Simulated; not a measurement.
# B2Co3Hf, a composed functional: a self-consistent calculation at fixed positions

Program: an electronic-structure code (development build), plane waves with its own PAW datasets. The cell matches entry 1511014 of the Crystallography Open Database, at 1.011 times its volume per atom.

## Input

Lengths are in Å, energies in eV and positions fractional. Keys for the starting density, mixing and convergence are left out.

```yaml
crystal:
  lattice:
    - [4.85811566, 0.0, 0.0]
    - [-2.42905783, 4.20724861, 0.0]
    - [0.0, 0.0, 3.04736346]
  atoms:
    - { symbol: B, position: [0.3333, 0.6667, 0.0] }
    - { symbol: B, position: [0.6666, 0.3333, 0.0] }
    - { symbol: Co, position: [0.5, 0.0, 0.5] }
    - { symbol: Co, position: [0.5, 0.5, 0.5] }
    - { symbol: Co, position: [0.0, 0.5, 0.5] }
    - { symbol: Hf, position: [0.0, 0.0, 0.0] }
kpoints:
  mp_grid: { grid: [4, 4, 6], shift: [0.0, 0.0, 0.0] }
magnetization:
  spin_polarized: false
scf:
  occupations: { method: fermi_dirac }
  lower_state_search: "off"
hamiltonian:
  pseudopotentials: { kind: paw }
  xc:
    exchange: { pbe: { weight: 1.0, kappa: 1.25, mu: 0.1542 } }
    correlation: pbe
basis:
  ecutwfc: 420
```

## Result

- Free energy: -31252.5816 eV per cell, -5208.7636 eV per atom (its zero depends on the PAW datasets)
- Energy extrapolated to zero smearing: -31252.5376 eV per cell
- Valence electrons: 83
- k-points at the start of the run: 28
- Spin: not polarised

Electrons near each atom are the smooth valence density's integral over a sphere (radii in Å: B 1.15, Co 1.39, Hf 1.40). The spheres may overlap, only waves up to 11 Å⁻¹ are summed, and the values aren't ionic charges.

| Atom | Electrons |
|---|---|
| B 1 | 3.11 |
| B 2 | 3.11 |
| Co 3 | 17.59 |
| Co 4 | 17.59 |
| Co 5 | 17.59 |
| Hf 6 | 23.86 |

Long-wave Fourier components of the smooth valence density, as its integral over the cell times exp(-iG·r), in electrons:

| h k l | d, Å | Re | Im |
|---|---|---|---|
| 1 0 0 | 4.207 | 4.28 | 0.00 |
| 1 -1 0 | 4.207 | 4.28 | 0.00 |
| 0 1 0 | 4.207 | 4.28 | 0.00 |
| 0 0 1 | 3.047 | -17.9 | 0.00 |
| 1 0 1 | 2.468 | 25.2 | 0.00 |
| 1 0 -1 | 2.468 | 25.2 | 0.00 |
| 1 -1 1 | 2.468 | 25.2 | 0.00 |
| 1 -1 -1 | 2.468 | 25.2 | 0.00 |
| 0 1 1 | 2.468 | 25.2 | 0.00 |
| 0 1 -1 | 2.468 | 25.2 | 0.00 |
| 2 -1 0 | 2.429 | 5.37 | 0.00 |
| 1 1 0 | 2.429 | 5.37 | 0.00 |
| 1 -2 0 | 2.429 | 5.37 | 0.00 |
| 2 0 0 | 2.104 | 42.0 | 0.00 |

This state isn't known to be the ground state.
